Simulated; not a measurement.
# Ho2B4Co2, PBE: a self-consistent calculation at fixed positions

Program: an electronic-structure code (development build), plane waves with its own PAW datasets. The cell is a known structure type with other elements put in, then strained and with its atoms displaced. It was generated, and needn't be a real material.

## Input

Lengths are in Å, energies in eV and positions fractional. Keys for the starting density, mixing and convergence are left out.

```yaml
crystal:
  lattice:
    - [3.602728, -0.009782, 0.01238]
    - [1.821332, -7.347146, 0.016148]
    - [-0.01226, 0.004831, -3.552428]
  atoms:
    - { symbol: Ho, position: [0.135056, 0.785839, 0.711494] }
    - { symbol: Ho, position: [0.878756, 0.22845, 0.25587] }
    - { symbol: B, position: [0.257716, 0.497095, 0.217725] }
    - { symbol: B, position: [0.724534, 0.524682, 0.750274] }
    - { symbol: B, position: [0.465578, 0.066328, 0.757524] }
    - { symbol: B, position: [0.582418, 0.905302, 0.299791] }
    - { symbol: Co, position: [0.718074, 0.654033, 0.256502] }
    - { symbol: Co, position: [0.33346, 0.362379, 0.708105] }
kpoints:
  mp_grid: { grid: [5, 3, 5], shift: [0.5, 0.0, 0.0] }
magnetization:
  spin_polarized: false
scf:
  occupations: { method: fermi_dirac }
  lower_state_search: "off"
hamiltonian:
  pseudopotentials: { kind: paw }
  xc: pbe
basis:
  ecutwfc: 420
```

## Result

- Free energy: -33510.4081 eV per cell, -4188.8010 eV per atom (its zero depends on the PAW datasets)
- Energy extrapolated to zero smearing: -33509.7929 eV per cell
- Valence electrons: 88
- k-points at the start of the run: 38
- Spin: not polarised

Electrons near each atom are the smooth valence density's integral over a sphere (radii in Å: Ho 1.40, B 1.15, Co 1.39). The spheres may overlap, only waves up to 11 Å⁻¹ are summed, and the values aren't ionic charges.

| Atom | Electrons |
|---|---|
| Ho 1 | 19.29 |
| Ho 2 | 19.17 |
| B 3 | 2.92 |
| B 4 | 2.91 |
| B 5 | 2.60 |
| B 6 | 2.91 |
| Co 7 | 17.71 |
| Co 8 | 17.39 |

Long-wave Fourier components of the smooth valence density, as its integral over the cell times exp(-iG·r), in electrons:

| h k l | d, Å | Re | Im |
|---|---|---|---|
| 0 1 0 | 7.342 | -13.3 | 1.49 |
| 0 2 0 | 3.671 | -30.5 | 3.20 |
| 0 0 1 | 3.552 | -8.44 | -0.76 |
| 1 1 0 | 3.503 | 7.59 | 1.05 |
| 1 0 0 | 3.494 | 7.70 | 1.12 |
| 0 1 -1 | 3.201 | 7.02 | -1.56 |
| 0 1 1 | 3.194 | -4.91 | -0.42 |
| 1 2 0 | 2.909 | 11.6 | -5.25 |
| 1 -1 0 | 2.894 | 7.03 | -2.16 |
| 0 2 -1 | 2.556 | 31.7 | -7.74 |
| 0 2 1 | 2.549 | -24.1 | -0.26 |
| 1 1 -1 | 2.503 | 28.3 | -8.37 |
| 1 0 -1 | 2.499 | -36.4 | 7.99 |
| 1 1 1 | 2.485 | -30.6 | 1.77 |

This state isn't known to be the ground state.
